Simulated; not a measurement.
# F6CaPb, PBE: a self-consistent calculation at fixed positions

Program: an electronic-structure code (development build), plane waves with its own PAW datasets. The cell is disordered. It was generated, and needn't be a real material.

## Input

Lengths are in Å, energies in eV and positions fractional. Keys for the starting density, mixing and convergence are left out.

```yaml
crystal:
  lattice:
    - [5.076751, -0.474057, -0.069472]
    - [-0.68132, 5.216949, 0.430608]
    - [-0.897321, 0.17567, 6.395859]
  atoms:
    - { symbol: F, position: [0.065319, 0.543621, 0.294713] }
    - { symbol: F, position: [0.835596, 0.48786, 0.989464] }
    - { symbol: F, position: [0.874047, 0.108605, 0.924636] }
    - { symbol: F, position: [0.61242, 0.843689, 0.272143] }
    - { symbol: F, position: [0.316193, 0.144915, 0.049633] }
    - { symbol: F, position: [0.001137, 0.992152, 0.651405] }
    - { symbol: Ca, position: [0.546551, 0.29208, 0.501481] }
    - { symbol: Pb, position: [0.359061, 0.686098, 0.875949] }
kpoints:
  mp_grid: { grid: [4, 4, 3], shift: [0.5, 0.0, 0.0] }
magnetization:
  spin_polarized: false
scf:
  occupations: { method: fermi_dirac }
  lower_state_search: "off"
hamiltonian:
  pseudopotentials: { kind: paw }
  xc: pbe
basis:
  ecutwfc: 420
```

## Result

- Free energy: -18567.8888 eV per cell, -2320.9861 eV per atom (its zero depends on the PAW datasets)
- Energy extrapolated to zero smearing: -18567.7159 eV per cell
- Valence electrons: 66
- k-points at the start of the run: 24
- Spin: not polarised

Electrons near each atom are the smooth valence density's integral over a sphere (radii in Å: F 0.96, Ca 1.40, Pb 1.40). The spheres may overlap, only waves up to 11 Å⁻¹ are summed, and the values aren't ionic charges.

| Atom | Electrons |
|---|---|
| F 1 | 6.50 |
| F 2 | 6.49 |
| F 3 | 6.42 |
| F 4 | 6.52 |
| F 5 | 6.51 |
| F 6 | 6.54 |
| Ca 7 | 8.04 |
| Pb 8 | 11.56 |

Long-wave Fourier components of the smooth valence density, as its integral over the cell times exp(-iG·r), in electrons:

| h k l | d, Å | Re | Im |
|---|---|---|---|
| 0 0 1 | 6.355 | 12.5 | 1.73 |
| 0 1 0 | 5.125 | 0.48 | 0.43 |
| 1 0 0 | 4.930 | -0.73 | -0.14 |
| 0 1 1 | 4.188 | -0.85 | 8.07 |
| 1 0 -1 | 4.168 | -0.57 | -6.17 |
| 1 -1 0 | 3.987 | -3.64 | 3.88 |
| 0 1 -1 | 3.816 | -2.40 | -2.97 |
| 1 -1 -1 | 3.689 | -2.45 | 0.12 |
| 1 0 1 | 3.670 | 4.46 | 0.20 |
| 1 1 0 | 3.235 | 4.08 | -0.76 |
| 0 0 2 | 3.177 | 7.02 | 9.07 |
| 1 -1 1 | 3.134 | -6.28 | 11.2 |
| 1 1 -1 | 2.914 | -4.55 | -34.6 |
| 1 1 1 | 2.853 | 0.72 | 9.75 |

This state isn't known to be the ground state.
